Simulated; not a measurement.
# Mg2Te2, PBE: a self-consistent calculation at fixed positions

Program: an electronic-structure code (development build), plane waves with its own PAW datasets. The cell is strained, with displaced atoms. It was generated, and needn't be a real material.

## Input

Lengths are in Å, energies in eV and positions fractional. Keys for the starting density, mixing and convergence are left out.

```yaml
crystal:
  lattice:
    - [2.295246, 3.973042, 0.027211]
    - [-2.3136, 3.983639, -0.038792]
    - [0.107037, -0.010843, 7.497901]
  atoms:
    - { symbol: Mg, position: [0.447355, 0.244108, 0.067696] }
    - { symbol: Mg, position: [0.53728, 0.680707, 0.506127] }
    - { symbol: Te, position: [0.266339, 0.387196, 0.37826] }
    - { symbol: Te, position: [0.642384, 0.59272, 0.855553] }
kpoints:
  mp_grid: { grid: [5, 5, 3], shift: [0.5, 0.0, 0.5] }
magnetization:
  spin_polarized: false
scf:
  occupations: { method: fermi_dirac }
  lower_state_search: "off"
hamiltonian:
  pseudopotentials: { kind: paw }
  xc: pbe
basis:
  ecutwfc: 420
```

## Result

- Free energy: -17809.5664 eV per cell, -4452.3916 eV per atom (its zero depends on the PAW datasets)
- Energy extrapolated to zero smearing: -17809.5664 eV per cell
- Valence electrons: 52
- k-points at the start of the run: 38
- Spin: not polarised

Electrons near each atom are the smooth valence density's integral over a sphere (radii in Å: Mg 1.40, Te 1.40). The spheres may overlap, only waves up to 11 Å⁻¹ are summed, and the values aren't ionic charges.

| Atom | Electrons |
|---|---|
| Mg 1 | 8.96 |
| Mg 2 | 9.00 |
| Te 3 | 14.36 |
| Te 4 | 14.20 |

Long-wave Fourier components of the smooth valence density, as its integral over the cell times exp(-iG·r), in electrons:

| h k l | d, Å | Re | Im |
|---|---|---|---|
| 0 0 1 | 7.496 | -2.26 | -1.92 |
| 0 1 0 | 3.995 | -21.7 | -1.90 |
| 1 0 0 | 3.979 | -23.6 | -3.30 |
| 1 1 0 | 3.978 | -6.74 | -2.35 |
| 0 0 2 | 3.748 | 10.4 | 15.8 |
| 0 1 -1 | 3.564 | 16.8 | -3.29 |
| 1 0 1 | 3.549 | -17.6 | 7.07 |
| 1 1 -1 | 3.518 | -16.7 | -5.43 |
| 1 1 1 | 3.510 | 18.7 | 6.98 |
| 0 1 1 | 3.488 | -9.00 | -6.53 |
| 1 0 -1 | 3.481 | 12.5 | 10.6 |
| 0 1 -2 | 2.770 | 2.37 | 13.9 |
| 1 0 2 | 2.760 | -9.06 | -2.59 |
| 1 1 -2 | 2.732 | -5.95 | 2.22 |

This state isn't known to be the ground state.
